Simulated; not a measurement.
# Rh3Th, LDA: a self-consistent calculation at fixed positions

Program: an electronic-structure code (development build), plane waves with its own PAW datasets. The cell is a known structure type with other elements put in, at an estimated volume. It was generated, and needn't be a real material.

## Input

Lengths are in Å, energies in eV and positions fractional. Keys for the starting density, mixing and convergence are left out.

```yaml
crystal:
  lattice:
    - [4.28176151, 0.0, 0.0]
    - [0.0, 4.28176151, 0.0]
    - [0.0, 0.0, 4.28176151]
  atoms:
    - { symbol: Rh, position: [0.0, 0.5, 0.5], spin: 1, spin_axis: [0.0835, -0.91593, 0.39255] }
    - { symbol: Rh, position: [0.5, 0.0, 0.5], spin: 1, spin_axis: [0.77096, 0.47759, -0.42134] }
    - { symbol: Rh, position: [0.5, 0.5, 0.0], spin: 1, spin_axis: [-0.55103, -0.34323, 0.76063] }
    - { symbol: Th, position: [0.0, 0.0, 0.0] }
kpoints:
  mp_grid: { grid: [4, 4, 4], shift: [0.0, 0.0, 0.0] }
magnetization:
  noncollinear: true
  spin_orbit: false
scf:
  occupations: { method: fermi_dirac }
hamiltonian:
  pseudopotentials: { kind: paw }
  xc: lda
basis:
  ecutwfc: 420
```

## Result

- Free energy: -31710.0260 eV per cell, -7927.5065 eV per atom (its zero depends on the PAW datasets)
- Energy extrapolated to zero smearing: -31709.9570 eV per cell
- Valence electrons: 63
- k-points at the start of the run: 27
- Spin: spinor wavefunctions, with every site's spin moment under 0.01 μB

Electrons near each atom are the smooth valence density's integral over a sphere (radii in Å: Rh 1.40, Th 1.40). The spheres may overlap, only waves up to 11 Å⁻¹ are summed, and the values aren't ionic charges.

| Atom | Electrons |
|---|---|
| Rh 1 | 16.11 |
| Rh 2 | 16.11 |
| Rh 3 | 16.11 |
| Th 4 | 8.64 |

Long-wave Fourier components of the smooth valence density, as its integral over the cell times exp(-iG·r), in electrons:

| h k l | d, Å | Re | Im |
|---|---|---|---|
| 0 0 1 | 4.282 | -6.78 | 0.00 |
| 0 1 0 | 4.282 | -6.78 | 0.00 |
| 1 0 0 | 4.282 | -6.78 | 0.00 |
| 0 1 1 | 3.028 | -6.88 | 0.00 |
| 0 1 -1 | 3.028 | -6.88 | 0.00 |
| 1 0 1 | 3.028 | -6.88 | 0.00 |
| 1 0 -1 | 3.028 | -6.88 | 0.00 |
| 1 1 0 | 3.028 | -6.88 | 0.00 |
| 1 -1 0 | 3.028 | -6.88 | 0.00 |
| 1 1 1 | 2.472 | 28.8 | 0.00 |
| 1 1 -1 | 2.472 | 28.8 | 0.00 |
| 1 -1 1 | 2.472 | 28.8 | 0.00 |
| 1 -1 -1 | 2.472 | 28.8 | 0.00 |
| 0 0 2 | 2.141 | 23.5 | 0.00 |

This state isn't known to be the ground state.
